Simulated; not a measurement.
# RbTl3F4, LDA: a self-consistent calculation at fixed positions

Program: an electronic-structure code (development build), plane waves with its own PAW datasets. The cell is a crystal's, with a point defect. It was generated, and needn't be a real material.

## Input

Lengths are in Å, energies in eV and positions fractional. Keys for the starting density, mixing and convergence are left out.

```yaml
crystal:
  lattice:
    - [1.991487, 2.008789, 3.195323]
    - [5.954525, -1.93471, -3.228713]
    - [2.055598, 5.826807, -3.111794]
  atoms:
    - { symbol: Rb, position: [0.015358, 0.013126, 0.99006] }
    - { symbol: Tl, position: [0.48009, 0.504941, 0.978823] }
    - { symbol: Tl, position: [0.764519, 0.295955, 0.497918] }
    - { symbol: Tl, position: [0.245988, 0.74054, 0.486474] }
    - { symbol: F, position: [0.366313, 0.112304, 0.258757] }
    - { symbol: F, position: [0.895966, 0.612523, 0.246034] }
    - { symbol: F, position: [0.120951, 0.370821, 0.774823] }
    - { symbol: F, position: [0.643376, 0.876565, 0.739852] }
kpoints:
  mp_grid: { grid: [4, 3, 3], shift: [0.0, 0.5, 0.5] }
magnetization:
  spin_polarized: false
scf:
  occupations: { method: fermi_dirac }
  lower_state_search: "off"
hamiltonian:
  pseudopotentials: { kind: paw }
  xc: lda
basis:
  ecutwfc: 420
```

## Result

- Free energy: -39788.3408 eV per cell, -4973.5426 eV per atom (its zero depends on the PAW datasets)
- Energy extrapolated to zero smearing: -39788.3408 eV per cell
- Valence electrons: 76
- k-points at the start of the run: 19
- Spin: not polarised

Electrons near each atom are the smooth valence density's integral over a sphere (radii in Å: Rb 1.40, Tl 1.40, F 0.96). The spheres may overlap, only waves up to 11 Å⁻¹ are summed, and the values aren't ionic charges.

| Atom | Electrons |
|---|---|
| Rb 1 | 7.46 |
| Tl 2 | 11.10 |
| Tl 3 | 11.11 |
| Tl 4 | 11.10 |
| F 5 | 6.59 |
| F 6 | 6.61 |
| F 7 | 6.62 |
| F 8 | 6.59 |

Long-wave Fourier components of the smooth valence density, as its integral over the cell times exp(-iG·r), in electrons:

| h k l | d, Å | Re | Im |
|---|---|---|---|
| 0 1 0 | 6.805 | -7.33 | 0.01 |
| 0 0 1 | 6.570 | -3.35 | 0.77 |
| 0 1 1 | 5.447 | -0.55 | -1.94 |
| 0 1 -1 | 4.233 | -2.20 | -0.65 |
| 1 0 0 | 4.148 | -0.76 | -1.95 |
| 1 0 1 | 3.923 | -4.73 | -3.22 |
| 1 -1 0 | 3.764 | -3.81 | -0.02 |
| 1 1 1 | 3.438 | -3.84 | 2.67 |
| 0 2 0 | 3.403 | -0.04 | 2.14 |
| 0 2 1 | 3.382 | 3.32 | -3.81 |
| 1 -1 1 | 3.361 | 4.20 | 7.06 |
| 1 1 0 | 3.355 | 3.91 | -2.34 |
| 0 1 2 | 3.294 | -4.34 | -2.57 |
| 0 0 2 | 3.285 | 4.14 | 5.35 |

This state isn't known to be the ground state.
